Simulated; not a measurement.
# WBa7F16, r2SCAN: a self-consistent calculation at fixed positions

Program: an electronic-structure code (development build), plane waves with its own PAW datasets. The cell is a crystal's, with a point defect. It was generated, and needn't be a real material.

## Input

Lengths are in Å, energies in eV and positions fractional. Keys for the starting density, mixing and convergence are left out.

```yaml
crystal:
  lattice:
    - [0.0, 6.29282153, 6.29282153]
    - [6.29282153, 0.0, 6.29282153]
    - [6.29282153, 6.29282153, 0.0]
  atoms:
    - { symbol: W, position: [0.0, 0.0, 0.0], spin: 2.0 }
    - { symbol: Ba, position: [0.0, 0.0, 0.5] }
    - { symbol: Ba, position: [0.0, 0.5, 0.0] }
    - { symbol: Ba, position: [0.0, 0.5, 0.5] }
    - { symbol: Ba, position: [0.5, 0.0, 0.0] }
    - { symbol: Ba, position: [0.5, 0.0, 0.5] }
    - { symbol: Ba, position: [0.5, 0.5, 0.0] }
    - { symbol: Ba, position: [0.5, 0.5, 0.5] }
    - { symbol: F, position: [0.129242815, 0.129242815, 0.129242815] }
    - { symbol: F, position: [0.129242815, 0.129242815, 0.612271555] }
    - { symbol: F, position: [0.129242815, 0.612271555, 0.129242815] }
    - { symbol: F, position: [0.125, 0.625, 0.625] }
    - { symbol: F, position: [0.612271555, 0.129242815, 0.129242815] }
    - { symbol: F, position: [0.625, 0.125, 0.625] }
    - { symbol: F, position: [0.625, 0.625, 0.125] }
    - { symbol: F, position: [0.625, 0.625, 0.625] }
    - { symbol: F, position: [0.375, 0.375, 0.375] }
    - { symbol: F, position: [0.375, 0.375, 0.875] }
    - { symbol: F, position: [0.375, 0.875, 0.375] }
    - { symbol: F, position: [0.387728445, 0.870757185, 0.870757185] }
    - { symbol: F, position: [0.875, 0.375, 0.375] }
    - { symbol: F, position: [0.870757185, 0.387728445, 0.870757185] }
    - { symbol: F, position: [0.870757185, 0.870757185, 0.387728445] }
    - { symbol: F, position: [0.870757185, 0.870757185, 0.870757185] }
kpoints:
  mp_grid: { grid: [3, 3, 3], shift: [0.0, 0.0, 0.0] }
magnetization:
  spin_polarized: true
scf:
  occupations: { method: fermi_dirac, width: 0.0458 }
hamiltonian:
  pseudopotentials: { kind: paw }
  xc: r2scan
basis:
  ecutwfc: 500
total_charge: 2
```

## Result

- Free energy: -65152.3588 eV per cell, -2714.6816 eV per atom (its zero depends on the PAW datasets)
- Energy extrapolated to zero smearing: -65152.3158 eV per cell
- Valence electrons: 194
- k-points at the start of the run: 14 (the crystal's symmetry wasn't imposed)
- Spin: collinear
- Total spin moment of the cell: about 2.1 μB

Electrons near each atom are the smooth valence density's integral over a sphere (radii in Å: W 1.40, Ba 1.40, F 0.96). The spheres may overlap, only waves up to 11 Å⁻¹ are summed, and the values aren't ionic charges. The spin moments are the program's own, from other spheres that don't overlap.

| Atom | Electrons | Spin moment, μB |
|---|---|---|
| W 1 | 11.14 | 2.28 |
| Ba 2 | 7.31 | 0.00 |
| Ba 3 | 7.31 | 0.00 |
| Ba 4 | 7.31 | 0.00 |
| Ba 5 | 7.31 | 0.00 |
| Ba 6 | 7.31 | 0.00 |
| Ba 7 | 7.31 | 0.00 |
| Ba 8 | 7.30 | 0.00 |
| F 9 | 6.64 | -0.06 |
| F 10 | 6.64 | -0.06 |
| F 11 | 6.64 | -0.06 |
| F 12 | 6.70 | -0.04 |
| F 13 | 6.64 | -0.06 |
| F 14 | 6.70 | -0.03 |
| F 15 | 6.70 | -0.04 |
| F 16 | 6.70 | -0.04 |
| F 17 | 6.70 | -0.04 |
| F 18 | 6.70 | -0.04 |
| F 19 | 6.70 | -0.03 |
| F 20 | 6.64 | -0.06 |
| F 21 | 6.70 | -0.04 |
| F 22 | 6.64 | -0.06 |
| F 23 | 6.64 | -0.06 |
| F 24 | 6.64 | -0.06 |

Long-wave Fourier components of the smooth valence density, as its integral over the cell times exp(-iG·r), in electrons:

| h k l | d, Å | Re | Im |
|---|---|---|---|
| 0 0 1 | 7.266 | 2.09 | 0.00 |
| 0 1 0 | 7.266 | 2.07 | 0.00 |
| 1 0 0 | 7.266 | 2.09 | 0.00 |
| 1 1 1 | 7.266 | 2.09 | 0.00 |
| 0 1 1 | 6.293 | 0.97 | 0.00 |
| 1 0 1 | 6.293 | 0.97 | 0.00 |
| 1 1 0 | 6.293 | 0.97 | 0.00 |
| 1 2 1 | 4.450 | 3.84 | 0.00 |
| 2 1 1 | 4.450 | 3.88 | 0.00 |
| 0 1 -1 | 4.450 | 3.84 | 0.00 |
| 1 0 -1 | 4.450 | 3.88 | 0.00 |
| 1 1 2 | 4.450 | 3.88 | 0.00 |
| 1 -1 0 | 4.450 | 3.84 | 0.00 |
| 0 1 2 | 3.795 | 3.60 | 0.00 |

This state isn't known to be the ground state.
